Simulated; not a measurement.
# Tb4Cd8, PBE: a self-consistent calculation at fixed positions

Program: an electronic-structure code (development build), plane waves with its own PAW datasets. The cell is strained, with displaced atoms. It was generated, and needn't be a real material.

## Input

Lengths are in Å, energies in eV and positions fractional. Keys for the starting density, mixing and convergence are left out.

```yaml
crystal:
  lattice:
    - [2.465266, 4.227216, -7.173631]
    - [-2.53519, 4.295295, 0.017058]
    - [2.391876, 4.24026, 7.155576]
  atoms:
    - { symbol: Tb, position: [0.994914, 0.000406, 0.00226] }
    - { symbol: Tb, position: [0.501766, 0.987384, 0.514228] }
    - { symbol: Tb, position: [0.261581, 0.99009, 0.758285] }
    - { symbol: Tb, position: [0.752849, 0.99069, 0.260529] }
    - { symbol: Cd, position: [0.039515, 0.325715, 0.291374] }
    - { symbol: Cd, position: [0.537461, 0.315971, 0.790031] }
    - { symbol: Cd, position: [0.291489, 0.326384, 0.055515] }
    - { symbol: Cd, position: [0.788916, 0.34294, 0.547766] }
    - { symbol: Cd, position: [0.198766, 0.670278, 0.456138] }
    - { symbol: Cd, position: [0.716416, 0.676072, 0.964345] }
    - { symbol: Cd, position: [0.465054, 0.653579, 0.220739] }
    - { symbol: Cd, position: [0.952482, 0.657673, 0.708475] }
kpoints:
  mp_grid: { grid: [3, 4, 3], shift: [0.5, 0.5, 0.0] }
magnetization:
  spin_polarized: false
scf:
  occupations: { method: fermi_dirac }
  lower_state_search: "off"
hamiltonian:
  pseudopotentials: { kind: paw }
  xc: pbe
basis:
  ecutwfc: 420
```

## Result

- Free energy: -105794.7588 eV per cell, -8816.2299 eV per atom (its zero depends on the PAW datasets)
- Energy extrapolated to zero smearing: -105793.0195 eV per cell
- Valence electrons: 236
- k-points at the start of the run: 18
- Spin: not polarised

Electrons near each atom are the smooth valence density's integral over a sphere (radii in Å: Tb 1.40, Cd 1.40). The spheres may overlap, only waves up to 11 Å⁻¹ are summed, and the values aren't ionic charges.

| Atom | Electrons |
|---|---|
| Tb 1 | 16.83 |
| Tb 2 | 16.84 |
| Tb 3 | 16.82 |
| Tb 4 | 16.83 |
| Cd 5 | 18.84 |
| Cd 6 | 18.83 |
| Cd 7 | 18.80 |
| Cd 8 | 18.85 |
| Cd 9 | 18.83 |
| Cd 10 | 18.84 |
| Cd 11 | 18.82 |
| Cd 12 | 18.82 |

Long-wave Fourier components of the smooth valence density, as its integral over the cell times exp(-iG·r), in electrons:

| h k l | d, Å | Re | Im |
|---|---|---|---|
| 1 0 0 | 7.328 | 0.31 | 2.59 |
| 0 0 1 | 7.276 | -1.77 | -0.76 |
| 1 0 -1 | 7.164 | 2.84 | 1.76 |
| 0 1 1 | 4.719 | 2.81 | 0.48 |
| 1 1 0 | 4.700 | -5.03 | 0.29 |
| 0 1 0 | 4.336 | -5.93 | 1.31 |
| 1 1 1 | 4.263 | -8.72 | -1.71 |
| 1 0 1 | 4.243 | -6.66 | -3.10 |
| 2 0 -1 | 4.177 | 2.47 | 2.79 |
| 1 0 -2 | 4.148 | 2.93 | 0.16 |
| 1 -1 -1 | 3.726 | -0.85 | 8.10 |
| 1 1 -1 | 3.693 | -1.75 | 4.83 |
| 0 1 2 | 3.667 | -2.41 | 7.14 |
| 2 0 0 | 3.664 | 0.75 | 3.20 |

This state isn't known to be the ground state.
